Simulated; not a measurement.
# Ge6OCe2, PBE: a self-consistent calculation at fixed positions

Program: an electronic-structure code (development build), plane waves with its own PAW datasets. The cell is a known structure type with other elements put in, at an estimated volume. It was generated, and needn't be a real material.

## Input

Lengths are in Å, energies in eV and positions fractional. Keys for the starting density, mixing and convergence are left out.

```yaml
crystal:
  lattice:
    - [-4.095966, 0.0, 0.0]
    - [0.0, -4.236263, 0.0]
    - [0.0, 2.118132, 10.824219]
  atoms:
    - { symbol: Ge, position: [0.5, 0.126, 0.252] }
    - { symbol: Ge, position: [0.5, 0.554, 0.108] }
    - { symbol: O, position: [0.5, 0.233, 0.466] }
    - { symbol: Ge, position: [0.0, 0.28, 0.56] }
    - { symbol: Ge, position: [0.5, 0.897, 0.794] }
    - { symbol: Ce, position: [0.0, 0.0, 0.0] }
    - { symbol: Ge, position: [0.0, 0.392, 0.784] }
    - { symbol: Ce, position: [0.0, 0.667, 0.334] }
    - { symbol: Ge, position: [0.5, 0.782, 0.564] }
kpoints:
  mp_grid: { grid: [5, 4, 2], shift: [0.5, 0.5, 0.5] }
magnetization:
  spin_polarized: false
scf:
  occupations: { method: gaussian, width: 0.0921 }
  lower_state_search: "off"
hamiltonian:
  pseudopotentials: { kind: paw }
  xc: pbe
basis:
  ecutwfc: 420
```

## Result

- Free energy: -39489.2293 eV per cell, -4387.6921 eV per atom (its zero depends on the PAW datasets)
- Energy extrapolated to zero smearing: -39489.2050 eV per cell
- Valence electrons: 114
- k-points at the start of the run: 12
- Spin: not polarised

Electrons near each atom are the smooth valence density's integral over a sphere (radii in Å: Ge 1.40, O 0.95, Ce 1.40). The spheres may overlap, only waves up to 11 Å⁻¹ are summed, and the values aren't ionic charges.

| Atom | Electrons |
|---|---|
| Ge 1 | 12.99 |
| Ge 2 | 12.97 |
| O 3 | 5.48 |
| Ge 4 | 12.85 |
| Ge 5 | 12.86 |
| Ce 6 | 9.34 |
| Ge 7 | 12.84 |
| Ce 8 | 9.40 |
| Ge 9 | 12.81 |

Long-wave Fourier components of the smooth valence density, as its integral over the cell times exp(-iG·r), in electrons:

| h k l | d, Å | Re | Im |
|---|---|---|---|
| 0 0 1 | 10.824 | -8.31 | 3.69 |
| 0 0 2 | 5.412 | -4.46 | -7.49 |
| 0 1 0 | 4.157 | 1.69 | -3.52 |
| 0 1 -1 | 4.157 | 1.69 | 3.52 |
| 1 0 0 | 4.096 | -13.7 | 0.00 |
| 1 0 1 | 3.831 | -1.19 | 13.2 |
| 1 0 -1 | 3.831 | -1.19 | -13.2 |
| 0 1 1 | 3.653 | -2.30 | 6.90 |
| 0 1 -2 | 3.653 | -2.30 | -6.90 |
| 0 0 3 | 3.608 | -18.9 | 1.98 |
| 1 0 2 | 3.266 | 6.13 | 11.4 |
| 1 0 -2 | 3.266 | 6.13 | -11.4 |
| 0 1 2 | 3.028 | -0.85 | 10.1 |
| 0 1 -3 | 3.028 | -0.85 | -10.1 |

This state isn't known to be the ground state.
